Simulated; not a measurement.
# Ti2N2Br2, PBE: a self-consistent calculation at fixed positions

Program: an electronic-structure code (development build), plane waves with its own PAW datasets. The cell is strained, with displaced atoms. It was generated, and needn't be a real material.

## Input

Lengths are in Å, energies in eV and positions fractional. Keys for the starting density, mixing and convergence are left out.

```yaml
crystal:
  lattice:
    - [3.872442, 0.049733, 0.030543]
    - [0.042413, 3.405811, -0.003297]
    - [0.064805, -0.008202, 8.166283]
  atoms:
    - { symbol: Ti, position: [0.988208, 0.503002, 0.087333], spin: 1, spin_axis: [0.59399, 0.37429, -0.71209] }
    - { symbol: Ti, position: [0.510595, 0.015138, 0.925996], spin: 1, spin_axis: [-0.15079, 0.04066, 0.98773] }
    - { symbol: "N", position: [0.038167, 0.004272, 0.967162] }
    - { symbol: "N", position: [0.512391, 0.495553, 0.056243] }
    - { symbol: Br, position: [0.018208, 0.001749, 0.335141] }
    - { symbol: Br, position: [0.477697, 0.475684, 0.672817] }
kpoints:
  mp_grid: { grid: [5, 5, 3], shift: [0.0, 0.5, 0.0] }
magnetization:
  noncollinear: true
  spin_orbit: false
scf:
  occupations: { method: fermi_dirac }
hamiltonian:
  pseudopotentials: { kind: paw }
  xc: pbe
basis:
  ecutwfc: 420
```

## Result

- Free energy: -11341.5436 eV per cell, -1890.2573 eV per atom (its zero depends on the PAW datasets)
- Energy extrapolated to zero smearing: -11341.5433 eV per cell
- Valence electrons: 48
- k-points at the start of the run: 38
- Spin: spinor wavefunctions, with every site's spin moment under 0.01 μB

Electrons near each atom are the smooth valence density's integral over a sphere (radii in Å: Ti 1.40, N 1.02, Br 1.40). The spheres may overlap, only waves up to 11 Å⁻¹ are summed, and the values aren't ionic charges.

| Atom | Electrons |
|---|---|
| Ti 1 | 11.83 |
| Ti 2 | 11.73 |
| N 3 | 5.09 |
| N 4 | 5.06 |
| Br 5 | 6.08 |
| Br 6 | 6.07 |

Long-wave Fourier components of the smooth valence density, as the integral over the cell of the density times exp(-iG·r), in electrons:

| h k l | d, Å | Re | Im |
|---|---|---|---|
| 0 0 1 | 8.165 | 22.2 | -1.33 |
| 0 0 2 | 4.083 | 11.6 | -1.58 |
| 1 0 0 | 3.871 | -0.09 | -0.48 |
| 1 0 1 | 3.520 | 0.05 | -11.2 |
| 1 0 -1 | 3.477 | -0.90 | 12.6 |
| 0 1 0 | 3.405 | 0.01 | -1.41 |
| 0 1 -1 | 3.145 | -0.52 | -4.23 |
| 0 1 1 | 3.140 | 1.04 | 3.26 |
| 1 0 2 | 2.832 | 0.24 | -3.66 |
| 1 0 -2 | 2.787 | -0.90 | 4.44 |
| 0 0 3 | 2.722 | 9.66 | -1.39 |
| 0 1 -2 | 2.618 | 1.21 | -17.9 |
| 0 1 2 | 2.612 | 1.88 | 17.3 |
| 1 1 0 | 2.589 | -2.63 | 0.04 |

This state isn't known to be the ground state.
